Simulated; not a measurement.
# SrAu5, a composed functional: a self-consistent calculation at fixed positions

Program: an electronic-structure code (development build), plane waves with its own PAW datasets. The cell is a known structure type with other elements put in, at an estimated volume, with no exact symmetry. It was generated, and needn't be a real material.

## Input

Lengths are in Å, energies in eV and positions fractional. Keys for the starting density, mixing and convergence are left out.

```yaml
crystal:
  lattice:
    - [2.74151157, 4.91717022, -0.13616629]
    - [-2.92167723, 5.0211898, -0.16943457]
    - [0.02729092, -0.1447375, 4.58934824]
  atoms:
    - { symbol: Sr, position: [0.984086, 0.009767, 0.979508] }
    - { symbol: Au, position: [0.40169, 0.309757, 0.030435] }
    - { symbol: Au, position: [0.600176, 0.716274, 0.938933] }
    - { symbol: Au, position: [0.535038, 0.49981, 0.494408] }
    - { symbol: Au, position: [0.472626, 0.022797, 0.564658] }
    - { symbol: Au, position: [0.015201, 0.482515, 0.517548] }
kpoints:
  mp_grid: { grid: [4, 4, 4], shift: [0.5, 0.0, 0.5] }
magnetization:
  spin_polarized: false
scf:
  occupations: { method: fermi_dirac, width: 0.0362 }
  lower_state_search: "off"
hamiltonian:
  pseudopotentials: { kind: paw }
  xc: { exchange: { rpbe: 0.32, slater: 0.68 }, correlation: lda }
basis:
  ecutwfc: 420
```

## Result

- Free energy: -68443.6987 eV per cell, -11407.2831 eV per atom (its zero depends on the PAW datasets)
- Energy extrapolated to zero smearing: -68443.6925 eV per cell
- Valence electrons: 105
- k-points at the start of the run: 32
- Spin: not polarised

Electrons near each atom are the smooth valence density's integral over a sphere (radii in Å: Sr 1.40, Au 1.40). The spheres may overlap, only waves up to 11 Å⁻¹ are summed, and the values aren't ionic charges.

| Atom | Electrons |
|---|---|
| Sr 1 | 8.04 |
| Au 2 | 17.99 |
| Au 3 | 18.14 |
| Au 4 | 18.05 |
| Au 5 | 18.14 |
| Au 6 | 17.90 |

Long-wave Fourier components of the smooth valence density, as the integral over the cell of the density times exp(-iG·r), in electrons:

| h k l | d, Å | Re | Im |
|---|---|---|---|
| 0 1 0 | 4.994 | -17.9 | -3.73 |
| 1 1 0 | 4.960 | -19.2 | -2.94 |
| 1 0 0 | 4.842 | -33.5 | 0.10 |
| 0 0 1 | 4.582 | -8.60 | 10.9 |
| 1 1 -1 | 3.475 | 2.68 | 12.8 |
| 0 1 -1 | 3.446 | 18.3 | -2.01 |
| 1 0 -1 | 3.365 | -0.20 | 5.02 |
| 0 1 1 | 3.311 | 5.80 | 7.25 |
| 1 0 1 | 3.293 | -6.50 | -3.66 |
| 1 1 1 | 3.266 | 15.8 | -2.71 |
| 1 2 0 | 2.901 | 15.6 | 1.22 |
| 1 -1 0 | 2.830 | 11.0 | -1.60 |
| 2 1 0 | 2.811 | 11.7 | 6.66 |
| 1 2 -1 | 2.520 | 30.9 | -7.34 |

This state isn't known to be the ground state.
